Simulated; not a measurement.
# Pt2Sb2, PBE: a self-consistent calculation at fixed positions

Program: an electronic-structure code (development build), plane waves with its own PAW datasets. The cell matches entry 1010041 of the Crystallography Open Database, at 0.988 times its volume per atom.

## Input

Lengths are in Å, energies in eV and positions fractional. Keys for the starting density, mixing and convergence are left out.

```yaml
crystal:
  lattice:
    - [2.056329, 3.561661, 0.0]
    - [-2.056329, 3.561661, 0.0]
    - [0.0, 0.0, 5.449023]
  atoms:
    - { symbol: Pt, position: [0.0, 0.0, 0.0] }
    - { symbol: Pt, position: [0.0, 0.0, 0.5] }
    - { symbol: Sb, position: [0.3333, 0.3334, 0.25] }
    - { symbol: Sb, position: [0.6666, 0.6667, 0.75] }
kpoints:
  mp_grid: { grid: [5, 5, 4], shift: [0.0, 0.0, 0.0] }
magnetization:
  spin_polarized: false
scf:
  occupations: { method: fermi_dirac }
  lower_state_search: "off"
hamiltonian:
  pseudopotentials: { kind: paw }
  xc: pbe
basis:
  ecutwfc: 420
```

## Result

- Free energy: -38016.4410 eV per cell, -9504.1102 eV per atom (its zero depends on the PAW datasets)
- Energy extrapolated to zero smearing: -38016.4117 eV per cell
- Valence electrons: 66
- k-points at the start of the run: 27
- Spin: not polarised

Electrons near each atom are the smooth valence density's integral over a sphere (radii in Å: Pt 1.40, Sb 1.40). The spheres may overlap, only waves up to 11 Å⁻¹ are summed, and the values aren't ionic charges.

| Atom | Electrons |
|---|---|
| Pt 1 | 17.21 |
| Pt 2 | 17.21 |
| Sb 3 | 13.21 |
| Sb 4 | 13.21 |

Long-wave Fourier components of the smooth valence density, as its integral over the cell times exp(-iG·r), in electrons:

| h k l | d, Å | Re | Im |
|---|---|---|---|
| 0 1 0 | 3.562 | 14.9 | 0.00 |
| 1 0 0 | 3.562 | 14.9 | 0.00 |
| 1 1 0 | 3.562 | 14.9 | 0.00 |
| 0 1 1 | 2.981 | -15.2 | 0.00 |
| 0 1 -1 | 2.981 | 15.2 | 0.00 |
| 1 0 1 | 2.981 | -15.2 | 0.00 |
| 1 0 -1 | 2.981 | 15.2 | 0.00 |
| 1 1 1 | 2.981 | 15.2 | 0.00 |
| 1 1 -1 | 2.981 | -15.2 | 0.00 |
| 0 0 2 | 2.724 | 3.58 | 0.00 |
| 0 1 2 | 2.164 | 20.9 | 0.00 |
| 0 1 -2 | 2.164 | 20.9 | 0.00 |
| 1 0 2 | 2.164 | 20.9 | 0.00 |
| 1 0 -2 | 2.164 | 20.9 | 0.00 |

This state isn't known to be the ground state.
